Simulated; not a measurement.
# OsMg2Li2Si2, PBEsol: a self-consistent calculation at fixed positions

Program: an electronic-structure code (development build), plane waves with its own PAW datasets. The cell is a known structure type with other elements put in, then strained and with its atoms displaced. It was generated, and needn't be a real material.

## Input

Lengths are in Å, energies in eV and positions fractional. Keys for the starting density, mixing and convergence are left out.

```yaml
crystal:
  lattice:
    - [2.150573, 3.72976, -0.008821]
    - [-2.13111, 3.718523, -0.013905]
    - [-2.127953, 1.21087, 8.027128]
  atoms:
    - { symbol: Os, position: [0.921058, 0.06767, 0.974824] }
    - { symbol: Mg, position: [0.88564, 0.23567, 0.594793] }
    - { symbol: Mg, position: [0.104558, 0.741675, 0.408113] }
    - { symbol: Li, position: [0.454933, 0.124603, 0.292248] }
    - { symbol: Li, position: [0.575535, 0.833325, 0.708451] }
    - { symbol: Si, position: [0.749975, 0.452988, 0.284658] }
    - { symbol: Si, position: [0.200728, 0.495559, 0.74331] }
kpoints:
  mp_grid: { grid: [5, 5, 3], shift: [0.0, 0.5, 0.5] }
magnetization:
  spin_polarized: false
scf:
  occupations: { method: fermi_dirac, width: 0.0715 }
  lower_state_search: "off"
hamiltonian:
  pseudopotentials: { kind: paw }
  xc: pbesol
basis:
  ecutwfc: 420
```

## Result

- Free energy: -16718.3863 eV per cell, -2388.3409 eV per atom (its zero depends on the PAW datasets)
- Energy extrapolated to zero smearing: -16718.3300 eV per cell
- Valence electrons: 50
- k-points at the start of the run: 38
- Spin: not polarised

Electrons near each atom are the smooth valence density's integral over a sphere (radii in Å: Os 1.40, Mg 1.40, Li 1.40, Si 1.40). The spheres may overlap, only waves up to 11 Å⁻¹ are summed, and the values aren't ionic charges.

| Atom | Electrons |
|---|---|
| Os 1 | 14.16 |
| Mg 2 | 9.23 |
| Mg 3 | 9.20 |
| Li 4 | 3.04 |
| Li 5 | 3.04 |
| Si 6 | 3.25 |
| Si 7 | 3.16 |

Long-wave Fourier components of the smooth valence density, as its integral over the cell times exp(-iG·r), in electrons:

| h k l | d, Å | Re | Im |
|---|---|---|---|
| 0 0 1 | 8.033 | -3.31 | 2.51 |
| 0 0 2 | 4.017 | 9.55 | 4.32 |
| 1 1 0 | 3.684 | 17.1 | 1.59 |
| 1 0 0 | 3.676 | 18.1 | 6.04 |
| 0 1 1 | 3.658 | 14.8 | -2.79 |
| 1 0 -1 | 3.556 | 4.73 | 2.24 |
| 1 1 1 | 3.552 | 8.24 | 1.58 |
| 0 1 0 | 3.545 | 9.16 | -4.56 |
| 1 1 -1 | 3.176 | -3.25 | -1.49 |
| 1 0 1 | 3.164 | -5.13 | 5.71 |
| 0 1 2 | 3.148 | -1.94 | -1.80 |
| 1 0 -2 | 2.946 | 7.29 | 1.22 |
| 0 1 -1 | 2.944 | 2.17 | -5.09 |
| 1 1 2 | 2.938 | 4.29 | 3.01 |

This state isn't known to be the ground state.
